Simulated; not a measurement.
# Cu4Sn2S6, r2SCAN with spin-orbit coupling: a self-consistent calculation at fixed positions

Program: an electronic-structure code (development build), plane waves with its own PAW datasets. The cell is strained, with displaced atoms. It was generated, and needn't be a real material.

## Input

Lengths are in Å, energies in eV and positions fractional. Keys for the starting density, mixing and convergence are left out.

```yaml
crystal:
  lattice:
    - [3.272078, 5.656096, -0.004303]
    - [3.302229, -5.67351, -0.006351]
    - [2.206814, -0.006934, -6.267067]
  atoms:
    - { symbol: Cu, position: [0.097546, 0.928918, 0.94754] }
    - { symbol: Cu, position: [0.93005, 0.096996, 0.46083] }
    - { symbol: Cu, position: [0.788223, 0.251429, 0.971157] }
    - { symbol: Cu, position: [0.252105, 0.769225, 0.464695] }
    - { symbol: Sn, position: [0.441255, 0.629574, 0.946561] }
    - { symbol: Sn, position: [0.598161, 0.447563, 0.468463] }
    - { symbol: S, position: [0.847346, 0.017942, 0.840327] }
    - { symbol: S, position: [0.993365, 0.836121, 0.329248] }
    - { symbol: S, position: [0.677419, 0.155338, 0.321983] }
    - { symbol: S, position: [0.078093, 0.643886, 0.847505] }
    - { symbol: S, position: [0.434273, 0.257397, 0.874325] }
    - { symbol: S, position: [0.274359, 0.42789, 0.377296] }
kpoints:
  mp_grid: { grid: [4, 4, 3], shift: [0.0, 0.0, 0.0] }
magnetization:
  noncollinear: true
  spin_orbit: true
scf:
  occupations: { method: fermi_dirac, width: 0.0664 }
hamiltonian:
  pseudopotentials: { kind: paw_fr }
  xc: r2scan
basis:
  ecutwfc: 500
```

## Result

- Free energy: -44011.3663 eV per cell, -3667.6139 eV per atom (its zero depends on the PAW datasets)
- Energy extrapolated to zero smearing: -44011.3515 eV per cell
- Valence electrons: 140
- k-points at the start of the run: 26
- Spin: spinor wavefunctions, with every site's spin moment under 0.01 μB

Electrons near each atom are the smooth valence density's integral over a sphere (radii in Å: Cu 1.40, Sn 1.40, S 1.32). The spheres may overlap, only waves up to 11 Å⁻¹ are summed, and the values aren't ionic charges.

| Atom | Electrons |
|---|---|
| Cu 1 | 19.37 |
| Cu 2 | 19.11 |
| Cu 3 | 19.13 |
| Cu 4 | 18.55 |
| Sn 5 | 12.16 |
| Sn 6 | 12.40 |
| S 7 | 5.67 |
| S 8 | 5.51 |
| S 9 | 5.51 |
| S 10 | 5.60 |
| S 11 | 5.51 |
| S 12 | 5.62 |

Long-wave Fourier components of the smooth valence density, as its integral over the cell times exp(-iG·r), in electrons:

| h k l | d, Å | Re | Im |
|---|---|---|---|
| 0 0 1 | 6.263 | 0.16 | 1.73 |
| 1 -1 0 | 5.665 | -5.46 | 1.94 |
| 0 1 0 | 5.448 | 15.6 | -1.37 |
| 1 0 0 | 5.426 | 18.4 | -1.05 |
| 0 1 1 | 4.881 | 1.26 | -5.53 |
| 1 0 1 | 4.864 | 2.94 | 8.20 |
| 1 -1 -1 | 4.202 | -6.10 | -8.76 |
| 1 -1 1 | 4.201 | -0.05 | -6.10 |
| 0 1 -1 | 3.618 | 3.91 | -6.87 |
| 1 0 -1 | 3.612 | 0.45 | 6.82 |
| 1 1 1 | 3.240 | -0.52 | -2.25 |
| 1 -2 0 | 3.232 | -7.42 | 1.14 |
| 2 -1 0 | 3.218 | -10.5 | -0.85 |
| 0 1 2 | 3.143 | 6.91 | 7.54 |

This state isn't known to be the ground state.
